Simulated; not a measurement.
# Ga2H2Sr, PBE with spin-orbit coupling: a self-consistent calculation at fixed positions

Program: an electronic-structure code (development build), plane waves with its own PAW datasets. The cell is strained, with displaced atoms. It was generated, and needn't be a real material.

## Input

Lengths are in Å, energies in eV and positions fractional. Keys for the starting density, mixing and convergence are left out.

```yaml
crystal:
  lattice:
    - [2.246705, 3.889543, 0.003864]
    - [-2.237205, 3.884058, 0.004381]
    - [-0.000554, 0.005091, 4.816969]
  atoms:
    - { symbol: Ga, position: [0.32524, 0.331121, 0.449053] }
    - { symbol: Ga, position: [0.666717, 0.692484, 0.529202] }
    - { symbol: H, position: [0.330893, 0.33673, 0.108024] }
    - { symbol: H, position: [0.654089, 0.672382, 0.899677] }
    - { symbol: Sr, position: [0.014624, 0.001795, 0.982914] }
kpoints:
  mp_grid: { grid: [5, 5, 4], shift: [0.0, 0.5, 0.5] }
magnetization:
  noncollinear: true
  spin_orbit: true
scf:
  occupations: { method: fermi_dirac, width: 0.0974 }
hamiltonian:
  pseudopotentials: { kind: paw_fr }
  xc: pbe
basis:
  ecutwfc: 420
```

## Result

- Free energy: -11144.7367 eV per cell, -2228.9473 eV per atom (its zero depends on the PAW datasets)
- Energy extrapolated to zero smearing: -11144.7321 eV per cell
- Valence electrons: 38
- k-points at the start of the run: 50
- Spin: spinor wavefunctions, with every site's spin moment under 0.01 μB

Electrons near each atom are the smooth valence density's integral over a sphere (radii in Å: Ga 1.40, H 0.66, Sr 1.40). The spheres may overlap, only waves up to 11 Å⁻¹ are summed, and the values aren't ionic charges.

| Atom | Electrons |
|---|---|
| Ga 1 | 12.19 |
| Ga 2 | 12.10 |
| H 3 | 0.67 |
| H 4 | 0.65 |
| Sr 5 | 7.97 |

Long-wave Fourier components of the smooth valence density, as its integral over the cell times exp(-iG·r), in electrons:

| h k l | d, Å | Re | Im |
|---|---|---|---|
| 0 0 1 | 4.817 | -13.2 | -0.74 |
| 1 0 0 | 3.888 | -4.79 | -0.85 |
| 1 1 0 | 3.887 | -7.09 | -0.04 |
| 0 1 0 | 3.880 | -3.54 | 0.60 |
| 1 1 1 | 3.028 | 19.0 | 0.28 |
| 1 0 1 | 3.027 | 7.73 | 0.46 |
| 1 0 -1 | 3.024 | 17.1 | -1.43 |
| 0 1 1 | 3.023 | 6.63 | 0.51 |
| 1 1 -1 | 3.022 | 10.0 | -1.84 |
| 0 1 -1 | 3.020 | 16.2 | -2.19 |
| 0 0 2 | 2.409 | 17.5 | 2.61 |
| 2 1 0 | 2.246 | 18.8 | -0.85 |
| 1 -1 0 | 2.242 | 18.9 | 1.33 |
| 1 2 0 | 2.241 | 18.6 | -2.15 |

This state isn't known to be the ground state.
